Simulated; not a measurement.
# TiF4, HSE06: a self-consistent calculation at fixed positions

Program: an electronic-structure code (development build), plane waves with its own PAW datasets. The cell is a known structure type with other elements put in, at an estimated volume. It was generated, and needn't be a real material.

## Input

Lengths are in Å, energies in eV and positions fractional. Keys for the starting density, mixing and convergence are left out.

```yaml
crystal:
  lattice:
    - [0.0, 3.85795598, 0.0]
    - [3.85795598, 0.0, 0.0]
    - [1.92897748, 1.92897748, -3.77698572]
  atoms:
    - { symbol: Ti, position: [0.0, 0.0, 0.0] }
    - { symbol: F, position: [0.237, 0.237, 0.526] }
    - { symbol: F, position: [0.763, 0.763, 0.474] }
    - { symbol: F, position: [0.5, 0.0, 0.0] }
    - { symbol: F, position: [0.0, 0.5, 0.0] }
kpoints:
  mp_grid: { grid: [2, 2, 2], shift: [0, 0, 0] }
magnetization:
  spin_polarized: true
scf:
  occupations: { method: fermi_dirac }
hamiltonian:
  pseudopotentials: { kind: paw }
  xc: hse06
basis:
  ecutwfc: 420
```

## Result

The hybrid ran on the mesh above. Its free energy and density were then corrected to a 5×5×5 mesh, by adding the change that a PBE run showed between the two meshes.

- Free energy: -5737.2271 eV per cell, -1147.4454 eV per atom (its zero depends on the PAW datasets)
- Valence electrons: 40
- k-points at the start of the run: 4
- Spin: collinear, with every site's spin moment under 0.01 μB

Electrons near each atom are the smooth valence density's integral over a sphere (radii in Å: Ti 1.40, F 0.96). The spheres may overlap, only waves up to 11 Å⁻¹ are summed, and the values aren't ionic charges.

| Atom | Electrons |
|---|---|
| Ti 1 | 12.22 |
| F 2 | 6.76 |
| F 3 | 6.76 |
| F 4 | 6.80 |
| F 5 | 6.80 |

Long-wave Fourier components of the smooth valence density, as the integral over the cell of the density times exp(-iG·r), in electrons:

| h k l | d, Å | Re | Im |
|---|---|---|---|
| 0 0 1 | 3.777 | 8.09 | 0.00 |
| 0 1 0 | 3.436 | 8.62 | 0.00 |
| 0 1 1 | 3.436 | 8.62 | 0.00 |
| 1 0 0 | 3.436 | 8.62 | 0.00 |
| 1 0 1 | 3.436 | 8.62 | 0.00 |
| 1 1 1 | 2.728 | 6.51 | 0.00 |
| 1 -1 0 | 2.728 | 6.51 | 0.00 |
| 1 1 0 | 2.212 | -12.3 | 0.00 |
| 1 1 2 | 2.212 | -12.3 | 0.00 |
| 1 -1 1 | 2.212 | -12.3 | 0.00 |
| 1 -1 -1 | 2.212 | -12.3 | 0.00 |
| 0 1 2 | 2.109 | 2.84 | 0.00 |
| 0 1 -1 | 2.109 | 2.84 | 0.00 |
| 1 0 2 | 2.109 | 2.84 | 0.00 |

This state isn't known to be the ground state. A hybrid can settle in a wrong state on a partly filled d or f shell, so these values are doubtful.
